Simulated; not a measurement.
# NaYbSe2, PBE: a self-consistent calculation at fixed positions

Program: an electronic-structure code (development build), plane waves with its own PAW datasets. The cell is strained, with displaced atoms. It was generated, and needn't be a real material.

## Input

Lengths are in Å, energies in eV and positions fractional. Keys for the starting density, mixing and convergence are left out.

```yaml
crystal:
  lattice:
    - [2.210934, 3.645514, -0.041378]
    - [-1.884161, 3.456851, -0.040011]
    - [-0.111257, -2.447653, 6.91911]
  atoms:
    - { symbol: Na, position: [0.025136, 0.001948, 0.009006] }
    - { symbol: Yb, position: [0.518836, 0.532053, 0.50644] }
    - { symbol: Se, position: [0.213272, 0.265183, 0.705975] }
    - { symbol: Se, position: [0.77553, 0.701049, 0.28755] }
kpoints:
  mp_grid: { grid: [5, 5, 3], shift: [0.5, 0.0, 0.5] }
magnetization:
  spin_polarized: false
scf:
  occupations: { method: fermi_dirac }
  lower_state_search: "off"
hamiltonian:
  pseudopotentials: { kind: paw }
  xc: pbe
basis:
  ecutwfc: 420
```

## Result

- Free energy: -26224.9879 eV per cell, -6556.2470 eV per atom (its zero depends on the PAW datasets)
- Energy extrapolated to zero smearing: -26224.8942 eV per cell
- Valence electrons: 65
- k-points at the start of the run: 38
- Spin: not polarised

Electrons near each atom are the smooth valence density's integral over a sphere (radii in Å: Na 1.40, Yb 1.40, Se 1.40). The spheres may overlap, only waves up to 11 Å⁻¹ are summed, and the values aren't ionic charges.

| Atom | Electrons |
|---|---|
| Na 1 | 8.23 |
| Yb 2 | 22.13 |
| Se 3 | 15.16 |
| Se 4 | 15.13 |

Long-wave Fourier components of the smooth valence density, as its integral over the cell times exp(-iG·r), in electrons:

| h k l | d, Å | Re | Im |
|---|---|---|---|
| 0 0 1 | 6.891 | -21.1 | 0.26 |
| 1 0 0 | 3.622 | -6.17 | 1.18 |
| 1 1 -1 | 3.502 | -3.90 | 4.88 |
| 1 0 -1 | 3.484 | 0.76 | -2.46 |
| 0 0 2 | 3.445 | 3.83 | -3.08 |
| 0 1 0 | 3.352 | -14.8 | 2.91 |
| 1 1 0 | 3.325 | 0.19 | -9.95 |
| 0 1 -1 | 3.244 | 3.21 | -4.22 |
| 1 0 1 | 2.985 | 42.2 | -2.91 |
| 1 1 -2 | 2.952 | 41.0 | -2.33 |
| 0 1 1 | 2.827 | 42.6 | -1.58 |
| 1 0 -2 | 2.767 | -2.69 | 0.28 |
| 1 1 1 | 2.659 | -3.14 | 4.77 |
| 0 1 -2 | 2.643 | 4.32 | 3.33 |

This state isn't known to be the ground state.
